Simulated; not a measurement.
# Ti2O6As2H4, PBE +U: a self-consistent calculation at fixed positions

Program: an electronic-structure code (development build), plane waves with its own PAW datasets. The cell is a known structure type with other elements put in, at an estimated volume. It was generated, and needn't be a real material.

## Input

Lengths are in Å, energies in eV and positions fractional. Keys for the starting density, mixing and convergence are left out.

```yaml
crystal:
  lattice:
    - [3.57938314, 0.0, 0.0]
    - [0.0, 6.52572134, 0.0]
    - [-1.62893042, 0.0, 7.79383427]
  atoms:
    - { symbol: Ti, position: [0.5, 0.5, 0.5] }
    - { symbol: Ti, position: [0.5, 0.0, 0.5] }
    - { symbol: O, position: [0.106, 0.75, 0.4409] }
    - { symbol: O, position: [0.894, 0.25, 0.5591] }
    - { symbol: O, position: [0.4246, 0.4397, 0.2293] }
    - { symbol: O, position: [0.5754, 0.9397, 0.7707] }
    - { symbol: O, position: [0.5754, 0.5603, 0.7707] }
    - { symbol: O, position: [0.4246, 0.0603, 0.2293] }
    - { symbol: As, position: [0.4161, 0.25, 0.1517] }
    - { symbol: As, position: [0.5839, 0.75, 0.8483] }
    - { symbol: H, position: [0.399762, 0.25, 0.002705] }
    - { symbol: H, position: [0.600238, 0.75, 0.997295] }
    - { symbol: H, position: [0.048, 0.75, 0.317] }
    - { symbol: H, position: [0.952, 0.25, 0.683] }
  symmetry: { detect: false, time_reversal: true }
kpoints:
  mp_grid: { grid: [5, 3, 3], shift: [0.0, 0.0, 0.5] }
magnetization:
  spin_polarized: true
scf:
  occupations: { method: methfessel_paxton, width: 0.0371 }
  lower_state_search: "off"
hamiltonian:
  pseudopotentials: { kind: paw }
  xc: pbe
  hubbard: { projectors: atomic, sites: [{ species: Ti, l: d, u_eff: 4.07 }] }
basis:
  ecutwfc: 420
```

## Result

- Free energy: -18154.2642 eV per cell, -1296.7332 eV per atom (its zero depends on the PAW datasets)
- Energy extrapolated to zero smearing: -18154.2642 eV per cell
- Valence electrons: 94
- k-points at the start of the run: 23
- Spin: collinear
- Total spin moment of the cell: about 0.2 μB

Electrons near each atom are the smooth valence density's integral over a sphere (radii in Å: Ti 1.40, O 0.95, As 1.40, H 0.66). The spheres may overlap, only waves up to 11 Å⁻¹ are summed, and the values aren't ionic charges. The spin moments are the program's own, from other spheres that don't overlap.

| Atom | Electrons | Spin moment, μB |
|---|---|---|
| Ti 1 | 10.87 | -1.36 |
| Ti 2 | 10.87 | 1.37 |
| O 3 | 5.87 | 0.00 |
| O 4 | 5.87 | 0.00 |
| O 5 | 6.39 | 0.01 |
| O 6 | 6.39 | 0.00 |
| O 7 | 6.39 | 0.01 |
| O 8 | 6.39 | 0.00 |
| As 9 | 19.01 | 0.00 |
| As 10 | 19.01 | 0.00 |
| H 11 | 1.08 | 0.00 |
| H 12 | 1.08 | 0.00 |
| H 13 | 1.06 | 0.00 |
| H 14 | 1.06 | 0.00 |

Long-wave Fourier components of the smooth valence density, as its integral over the cell times exp(-iG·r), in electrons:

| h k l | d, Å | Re | Im |
|---|---|---|---|
| 0 0 1 | 7.794 | -12.3 | 0.00 |
| 0 1 1 | 5.003 | -23.1 | 0.00 |
| 0 1 -1 | 5.003 | 23.1 | 0.00 |
| 0 0 2 | 3.897 | -1.52 | 0.00 |
| 1 0 0 | 3.504 | -44.8 | 0.00 |
| 1 0 -1 | 3.472 | 14.7 | 0.00 |
| 0 1 2 | 3.346 | -29.3 | 0.00 |
| 0 1 -2 | 3.346 | 29.3 | 0.00 |
| 0 2 0 | 3.263 | -3.57 | 0.00 |
| 1 1 0 | 3.087 | -8.06 | 0.00 |
| 1 -1 0 | 3.087 | 8.07 | 0.00 |
| 1 1 -1 | 3.065 | -36.0 | 0.00 |
| 1 -1 -1 | 3.065 | 36.0 | 0.00 |
| 0 2 1 | 3.010 | -17.2 | 0.00 |

This state isn't known to be the ground state.
